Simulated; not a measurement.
# Zn2Na2P2, r2SCAN: a self-consistent calculation at fixed positions

Program: an electronic-structure code (development build), plane waves with its own PAW datasets. The cell is a known structure type with other elements put in, at an estimated volume. It was generated, and needn't be a real material.

## Input

Lengths are in Å, energies in eV and positions fractional. Keys for the starting density, mixing and convergence are left out.

```yaml
crystal:
  lattice:
    - [4.318148, 0.0, 0.0]
    - [0.0, 4.318148, 0.0]
    - [0.0, 0.0, 6.970362]
  atoms:
    - { symbol: Zn, position: [0.0, 0.0, 0.0] }
    - { symbol: Zn, position: [0.5, 0.5, 0.0] }
    - { symbol: Na, position: [0.5, 0.0, 0.6539] }
    - { symbol: Na, position: [0.0, 0.5, 0.3461] }
    - { symbol: P, position: [0.5, 0.0, 0.2234] }
    - { symbol: P, position: [0.0, 0.5, 0.7766] }
kpoints:
  mp_grid: { grid: [4, 4, 3], shift: [0.0, 0.0, 0.5] }
magnetization:
  spin_polarized: false
scf:
  occupations: { method: fermi_dirac }
  lower_state_search: "off"
hamiltonian:
  pseudopotentials: { kind: paw }
  xc: r2scan
basis:
  ecutwfc: 500
```

## Result

- Free energy: -11149.3536 eV per cell, -1858.2256 eV per atom (its zero depends on the PAW datasets)
- Energy extrapolated to zero smearing: -11149.3525 eV per cell
- Valence electrons: 52
- k-points at the start of the run: 12
- Spin: not polarised

Electrons near each atom are the smooth valence density's integral over a sphere (radii in Å: Zn 1.40, Na 1.40, P 1.39). The spheres may overlap, only waves up to 11 Å⁻¹ are summed, and the values aren't ionic charges.

| Atom | Electrons |
|---|---|
| Zn 1 | 11.07 |
| Zn 2 | 11.07 |
| Na 3 | 8.24 |
| Na 4 | 8.24 |
| P 5 | 4.36 |
| P 6 | 4.36 |

Long-wave Fourier components of the smooth valence density, as its integral over the cell times exp(-iG·r), in electrons:

| h k l | d, Å | Re | Im |
|---|---|---|---|
| 0 0 1 | 6.970 | 14.1 | 0.00 |
| 0 1 1 | 3.671 | 0.00 | 6.56 |
| 0 1 -1 | 3.671 | 0.00 | -6.56 |
| 1 0 1 | 3.671 | 0.00 | -6.56 |
| 1 0 -1 | 3.671 | 0.00 | 6.56 |
| 0 0 2 | 3.485 | 8.52 | 0.00 |
| 1 1 0 | 3.053 | -0.12 | 0.00 |
| 1 -1 0 | 3.053 | -0.12 | 0.00 |
| 1 1 1 | 2.797 | 23.0 | 0.00 |
| 1 1 -1 | 2.797 | 23.0 | 0.00 |
| 1 -1 1 | 2.797 | 23.0 | 0.00 |
| 1 -1 -1 | 2.797 | 23.0 | 0.00 |
| 0 1 2 | 2.712 | 0.00 | -12.8 |
| 0 1 -2 | 2.712 | 0.00 | 12.8 |

This state isn't known to be the ground state.
